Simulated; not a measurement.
# AuF5Tl, r2SCAN: a self-consistent calculation at fixed positions

Program: an electronic-structure code (development build), plane waves with its own PAW datasets. The cell is a known structure type with other elements put in, at an estimated volume. It was generated, and needn't be a real material.

## Input

Lengths are in Å, energies in eV and positions fractional. Keys for the starting density, mixing and convergence are left out.

```yaml
crystal:
  lattice:
    - [5.821608, 0.0, 0.0]
    - [0.033809, 5.235767, 0.0]
    - [-0.594359, -1.174901, 3.669148]
  atoms:
    - { symbol: Au, position: [0.0, 0.0, 0.0] }
    - { symbol: F, position: [0.1389, 0.2717, 0.8031] }
    - { symbol: F, position: [0.8611, 0.7283, 0.1969] }
    - { symbol: F, position: [0.5, 0.5, 0.5] }
    - { symbol: F, position: [0.686, 0.1416, 0.8871] }
    - { symbol: F, position: [0.314, 0.8584, 0.1129] }
    - { symbol: Tl, position: [0.5, 0.5, 0.0] }
kpoints:
  mp_grid: { grid: [3, 4, 5], shift: [0.5, 0.0, 0.0] }
magnetization:
  spin_polarized: false
scf:
  occupations: { method: fermi_dirac, width: 0.0178 }
  lower_state_search: "off"
hamiltonian:
  pseudopotentials: { kind: paw }
  xc: r2scan
basis:
  ecutwfc: 500
```

## Result

- Free energy: -28665.9348 eV per cell, -4095.1335 eV per atom (its zero depends on the PAW datasets)
- Energy extrapolated to zero smearing: -28665.9316 eV per cell
- Valence electrons: 67
- k-points at the start of the run: 31
- Spin: not polarised

Electrons near each atom are the smooth valence density's integral over a sphere (radii in Å: Au 1.40, F 0.96, Tl 1.40). The spheres may overlap, only waves up to 11 Å⁻¹ are summed, and the values aren't ionic charges.

| Atom | Electrons |
|---|---|
| Au 1 | 17.91 |
| F 2 | 6.70 |
| F 3 | 6.70 |
| F 4 | 6.85 |
| F 5 | 6.74 |
| F 6 | 6.74 |
| Tl 7 | 11.54 |

Long-wave Fourier components of the smooth valence density, as its integral over the cell times exp(-iG·r), in electrons:

| h k l | d, Å | Re | Im |
|---|---|---|---|
| 1 0 0 | 5.748 | 2.63 | 0.00 |
| 0 1 0 | 4.986 | 5.67 | 0.00 |
| 1 -1 0 | 3.848 | 24.7 | 0.00 |
| 1 1 0 | 3.691 | 23.0 | 0.00 |
| 0 0 1 | 3.669 | 28.5 | 0.00 |
| 0 1 -1 | 3.510 | -0.87 | 0.00 |
| 1 0 -1 | 3.341 | 8.30 | 0.00 |
| 1 1 -1 | 3.172 | 15.5 | 0.00 |
| 1 0 1 | 2.893 | 10.3 | 0.00 |
| 2 0 0 | 2.874 | 13.9 | 0.00 |
| 1 -1 1 | 2.846 | -2.40 | 0.00 |
| 0 1 1 | 2.601 | 27.8 | 0.00 |
| 2 -1 0 | 2.537 | 10.4 | 0.00 |
| 1 -1 -1 | 2.498 | 13.8 | 0.00 |

This state isn't known to be the ground state.
